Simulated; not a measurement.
# Bi3H, PBE: a self-consistent calculation at fixed positions

Program: an electronic-structure code (development build), plane waves with its own PAW datasets. The cell is a known structure type with other elements put in, at an estimated volume. It was generated, and needn't be a real material.

## Input

Lengths are in Å, energies in eV and positions fractional. Keys for the starting density, mixing and convergence are left out.

```yaml
crystal:
  lattice:
    - [4.54039, 0.0, 0.0]
    - [0.0, 4.54039, 0.0]
    - [0.0, 0.0, 4.54039]
  atoms:
    - { symbol: Bi, position: [0.0, 0.5, 0.5] }
    - { symbol: Bi, position: [0.5, 0.0, 0.5] }
    - { symbol: Bi, position: [0.5, 0.5, 0.0] }
    - { symbol: H, position: [0.0, 0.0, 0.0] }
kpoints:
  mp_grid: { grid: [4, 4, 4], shift: [0.0, 0.0, 0.0] }
magnetization:
  spin_polarized: false
scf:
  occupations: { method: gaussian, width: 0.2494 }
  lower_state_search: "off"
hamiltonian:
  pseudopotentials: { kind: paw }
  xc: pbe
basis:
  ecutwfc: 420
```

## Result

- Free energy: -37202.8654 eV per cell, -9300.7164 eV per atom (its zero depends on the PAW datasets)
- Energy extrapolated to zero smearing: -37202.8334 eV per cell
- Valence electrons: 46
- k-points at the start of the run: 10
- Spin: not polarised

Electrons near each atom are the smooth valence density's integral over a sphere (radii in Å: Bi 1.40, H 0.66). The spheres may overlap, only waves up to 11 Å⁻¹ are summed, and the values aren't ionic charges.

| Atom | Electrons |
|---|---|
| Bi 1 | 12.83 |
| Bi 2 | 12.83 |
| Bi 3 | 12.83 |
| H 4 | 0.52 |

Long-wave Fourier components of the smooth valence density, as its integral over the cell times exp(-iG·r), in electrons:

| h k l | d, Å | Re | Im |
|---|---|---|---|
| 0 0 1 | 4.540 | -10.0 | 0.00 |
| 0 1 0 | 4.540 | -10.0 | 0.00 |
| 1 0 0 | 4.540 | -10.0 | 0.00 |
| 0 1 1 | 3.211 | -7.65 | 0.00 |
| 0 1 -1 | 3.211 | -7.65 | 0.00 |
| 1 0 1 | 3.211 | -7.65 | 0.00 |
| 1 0 -1 | 3.211 | -7.65 | 0.00 |
| 1 1 0 | 3.211 | -7.65 | 0.00 |
| 1 -1 0 | 3.211 | -7.65 | 0.00 |
| 1 1 1 | 2.621 | 20.7 | 0.00 |
| 1 1 -1 | 2.621 | 20.7 | 0.00 |
| 1 -1 1 | 2.621 | 20.7 | 0.00 |
| 1 -1 -1 | 2.621 | 20.7 | 0.00 |
| 0 0 2 | 2.270 | 16.8 | 0.00 |

This state isn't known to be the ground state.
